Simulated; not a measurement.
# Sb4Ce4Te4, a composed functional: a self-consistent calculation at fixed positions

Program: an electronic-structure code (development build), plane waves with its own PAW datasets. The cell is a crystal's, with a point defect. It was generated, and needn't be a real material.

## Input

Lengths are in Å, energies in eV and positions fractional. Keys for the starting density, mixing and convergence are left out.

```yaml
crystal:
  lattice:
    - [19.1762, 0.025652, 0.158186]
    - [0.005863, 4.464152, -0.002897]
    - [0.036272, -0.002907, 4.384672]
  atoms:
    - { symbol: Sb, position: [0.504139, 0.800802, 0.233666] }
    - { symbol: Sb, position: [0.991813, 0.215203, 0.7477] }
    - { symbol: Sb, position: [0.002428, 0.748219, 0.236052] }
    - { symbol: Ce, position: [0.500491, 0.279254, 0.764618] }
    - { symbol: Ce, position: [0.34909, 0.239078, 0.275572] }
    - { symbol: Ce, position: [0.13432, 0.726504, 0.797247] }
    - { symbol: Sb, position: [0.864354, 0.267325, 0.257002] }
    - { symbol: Ce, position: [0.648292, 0.758957, 0.772132] }
    - { symbol: Te, position: [0.189019, 0.237819, 0.304324] }
    - { symbol: Te, position: [0.309792, 0.764729, 0.794165] }
    - { symbol: Te, position: [0.691273, 0.235141, 0.251261] }
    - { symbol: Te, position: [0.825277, 0.746991, 0.788072] }
kpoints:
  mp_grid: { grid: [1, 4, 4], shift: [0.0, 0.0, 0.0] }
magnetization:
  spin_polarized: false
scf:
  occupations: { method: fermi_dirac }
  lower_state_search: "off"
hamiltonian:
  pseudopotentials: { kind: paw }
  xc: { exchange: { b88: 0.88, slater: 0.12 }, correlation: pbesol }
basis:
  ecutwfc: 420
```

## Result

- Free energy: -80209.9819 eV per cell, -6684.1652 eV per atom (its zero depends on the PAW datasets)
- Energy extrapolated to zero smearing: -80209.4138 eV per cell
- Valence electrons: 172
- k-points at the start of the run: 10
- Spin: not polarised

Electrons near each atom are the smooth valence density's integral over a sphere (radii in Å: Sb 1.40, Ce 1.40, Te 1.40). The spheres may overlap, only waves up to 11 Å⁻¹ are summed, and the values aren't ionic charges.

| Atom | Electrons |
|---|---|
| Sb 1 | 13.28 |
| Sb 2 | 13.04 |
| Sb 3 | 13.08 |
| Ce 4 | 9.39 |
| Ce 5 | 9.33 |
| Ce 6 | 9.27 |
| Sb 7 | 12.85 |
| Ce 8 | 9.30 |
| Te 9 | 14.21 |
| Te 10 | 14.21 |
| Te 11 | 14.16 |
| Te 12 | 14.06 |

Long-wave Fourier components of the smooth valence density, as the integral over the cell of the density times exp(-iG·r), in electrons:

| h k l | d, Å | Re | Im |
|---|---|---|---|
| 1 0 0 | 19.174 | 8.38 | 2.68 |
| 2 0 0 | 9.587 | 1.48 | 5.27 |
| 3 0 0 | 6.391 | 1.28 | 8.09 |
| 4 0 0 | 4.793 | 9.92 | -0.78 |
| 0 1 0 | 4.464 | 6.26 | 0.00 |
| 0 0 1 | 4.384 | 6.26 | -8.47 |
| 1 1 0 | 4.350 | 0.41 | -6.17 |
| 1 -1 0 | 4.345 | -5.59 | 4.07 |
| 1 0 1 | 4.289 | 1.34 | 5.33 |
| 1 0 -1 | 4.259 | -3.91 | 0.53 |
| 2 1 0 | 4.051 | 1.12 | 5.85 |
| 2 -1 0 | 4.043 | 3.59 | -7.45 |
| 2 0 1 | 4.012 | -3.13 | 1.13 |
| 2 0 -1 | 3.962 | 6.02 | 4.31 |

This state isn't known to be the ground state. Spin polarisation was switched off, and a magnetic state may lie much lower.
